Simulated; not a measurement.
# Te8Nb6, PBE: a self-consistent calculation at fixed positions

Program: an electronic-structure code (development build), plane waves with its own PAW datasets. The cell is a crystal's, with a point defect. It was generated, and needn't be a real material.

## Input

Lengths are in Å, energies in eV and positions fractional. Keys for the starting density, mixing and convergence are left out.

```yaml
crystal:
  lattice:
    - [10.973946, 0.110527, -0.084405]
    - [-5.391254, 9.250629, -0.012859]
    - [-0.028845, -0.021728, 3.708985]
  atoms:
    - { symbol: Te, position: [0.336479, 0.268476, 0.292132] }
    - { symbol: Te, position: [0.054193, 0.331577, 0.71812] }
    - { symbol: Te, position: [0.698233, 0.0621, 0.252476] }
    - { symbol: Te, position: [0.652426, 0.730307, 0.780968] }
    - { symbol: Te, position: [0.945031, 0.69199, 0.230668] }
    - { symbol: Te, position: [0.282616, 0.932981, 0.72873] }
    - { symbol: Nb, position: [0.474412, 0.099341, 0.272746] }
    - { symbol: Nb, position: [0.367472, 0.489616, 0.686214] }
    - { symbol: Nb, position: [0.906372, 0.383076, 0.233] }
    - { symbol: Nb, position: [0.516795, 0.922115, 0.758662] }
    - { symbol: Te, position: [0.634437, 0.524596, 0.176307] }
    - { symbol: Nb, position: [0.127868, 0.651072, 0.734335] }
    - { symbol: Nb, position: [0.657687, 0.308517, 0.690714] }
    - { symbol: Te, position: [0.323059, 0.65639, 0.267118] }
kpoints:
  mp_grid: { grid: [2, 2, 5], shift: [0.0, 0.5, 0.5] }
magnetization:
  spin_polarized: false
scf:
  occupations: { method: fermi_dirac }
  lower_state_search: "off"
hamiltonian:
  pseudopotentials: { kind: paw }
  xc: pbe
basis:
  ecutwfc: 420
```

## Result

- Free energy: -83151.8323 eV per cell, -5939.4166 eV per atom (its zero depends on the PAW datasets)
- Energy extrapolated to zero smearing: -83151.6519 eV per cell
- Valence electrons: 206
- k-points at the start of the run: 10
- Spin: not polarised

Electrons near each atom are the smooth valence density's integral over a sphere (radii in Å: Te 1.40, Nb 1.40). The spheres may overlap, only waves up to 11 Å⁻¹ are summed, and the values aren't ionic charges.

| Atom | Electrons |
|---|---|
| Te 1 | 14.16 |
| Te 2 | 14.22 |
| Te 3 | 14.37 |
| Te 4 | 14.22 |
| Te 5 | 14.10 |
| Te 6 | 14.42 |
| Nb 7 | 11.63 |
| Nb 8 | 11.32 |
| Nb 9 | 11.23 |
| Nb 10 | 11.57 |
| Te 11 | 14.18 |
| Nb 12 | 11.30 |
| Nb 13 | 11.20 |
| Te 14 | 14.33 |

Long-wave Fourier components of the smooth valence density, as its integral over the cell times exp(-iG·r), in electrons:

| h k l | d, Å | Re | Im |
|---|---|---|---|
| 1 0 0 | 9.536 | -32.8 | -4.68 |
| 1 -1 0 | 9.368 | -31.2 | 0.01 |
| 0 1 0 | 9.304 | -23.6 | 4.40 |
| 2 -1 0 | 5.486 | -12.1 | 4.26 |
| 1 1 0 | 5.447 | -18.1 | 2.66 |
| 1 -2 0 | 5.353 | -28.2 | -7.22 |
| 2 0 0 | 4.768 | -3.75 | -4.69 |
| 2 -2 0 | 4.684 | 0.89 | -6.66 |
| 0 2 0 | 4.652 | -7.00 | -5.49 |
| 0 0 1 | 3.708 | -6.56 | -5.45 |
| 3 -1 0 | 3.602 | -3.73 | -1.14 |
| 2 1 0 | 3.584 | -0.10 | -5.58 |
| 3 -2 0 | 3.575 | -6.08 | 1.38 |
| 1 2 0 | 3.546 | -17.6 | 10.8 |

This state isn't known to be the ground state.
